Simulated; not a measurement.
# LuTl3Ga4Na, a composed functional: a self-consistent calculation at fixed positions

Program: an electronic-structure code (development build), plane waves with its own PAW datasets. The cell is a stack of two films. It was generated, and needn't be a real material.

## Input

Lengths are in Å, energies in eV and positions fractional. Keys for the starting density, mixing and convergence are left out.

```yaml
crystal:
  lattice:
    - [4.286238, -0.002753, -6.3e-05]
    - [0.002753, -4.28426, -8.3e-05]
    - [-0.000155, 0.000204, 10.573491]
  atoms:
    - { symbol: Lu, position: [0.125135, 0.298562, 0.107745] }
    - { symbol: Tl, position: [0.658116, 0.796576, 0.11311] }
    - { symbol: Tl, position: [0.678392, 0.29723, 0.348067] }
    - { symbol: Tl, position: [0.167112, 0.769068, 0.355343] }
    - { symbol: Ga, position: [0.599769, 0.209287, 0.57639] }
    - { symbol: Ga, position: [0.092919, 0.676761, 0.570412] }
    - { symbol: Na, position: [0.055967, 0.16508, 0.817965] }
    - { symbol: Ga, position: [0.583472, 0.671574, 0.914511] }
    - { symbol: Ga, position: [0.604237, 0.717741, 0.716148] }
kpoints:
  mp_grid: { grid: [4, 4, 2], shift: [0.0, 0.0, 0.0] }
magnetization:
  spin_polarized: false
scf:
  occupations: { method: fermi_dirac, width: 0.0139 }
  lower_state_search: "off"
hamiltonian:
  pseudopotentials: { kind: paw }
  xc: { exchange: r2scan, correlation: pbe }
basis:
  ecutwfc: 500
```

## Result

- Free energy: -65755.7551 eV per cell, -7306.1950 eV per atom (its zero depends on the PAW datasets)
- Energy extrapolated to zero smearing: -65755.7538 eV per cell
- Valence electrons: 125
- k-points at the start of the run: 20
- Spin: not polarised

Electrons near each atom are the smooth valence density's integral over a sphere (radii in Å: Lu 1.40, Tl 1.40, Ga 1.40, Na 1.40). The spheres may overlap, only waves up to 11 Å⁻¹ are summed, and the values aren't ionic charges.

| Atom | Electrons |
|---|---|
| Lu 1 | 22.84 |
| Tl 2 | 11.72 |
| Tl 3 | 11.50 |
| Tl 4 | 11.52 |
| Ga 5 | 12.08 |
| Ga 6 | 12.17 |
| Na 7 | 8.31 |
| Ga 8 | 12.59 |
| Ga 9 | 12.44 |

Long-wave Fourier components of the smooth valence density, as its integral over the cell times exp(-iG·r), in electrons:

| h k l | d, Å | Re | Im |
|---|---|---|---|
| 0 0 1 | 10.573 | 2.69 | -4.98 |
| 0 0 2 | 5.287 | 3.71 | -18.4 |
| 1 0 0 | 4.286 | -0.66 | 3.49 |
| 0 1 0 | 4.284 | -10.4 | 2.67 |
| 1 0 -1 | 3.972 | 13.5 | 9.30 |
| 1 0 1 | 3.972 | -7.21 | -15.7 |
| 0 1 -1 | 3.971 | 12.2 | -6.36 |
| 0 1 1 | 3.971 | -16.7 | -3.62 |
| 0 0 3 | 3.525 | -2.44 | -9.81 |
| 1 0 -2 | 3.329 | 7.26 | 2.86 |
| 1 0 2 | 3.329 | -4.13 | -11.0 |
| 0 1 -2 | 3.329 | 5.70 | -5.15 |
| 0 1 2 | 3.329 | -14.5 | 0.11 |
| 1 1 0 | 3.032 | -7.20 | -12.3 |

This state isn't known to be the ground state.
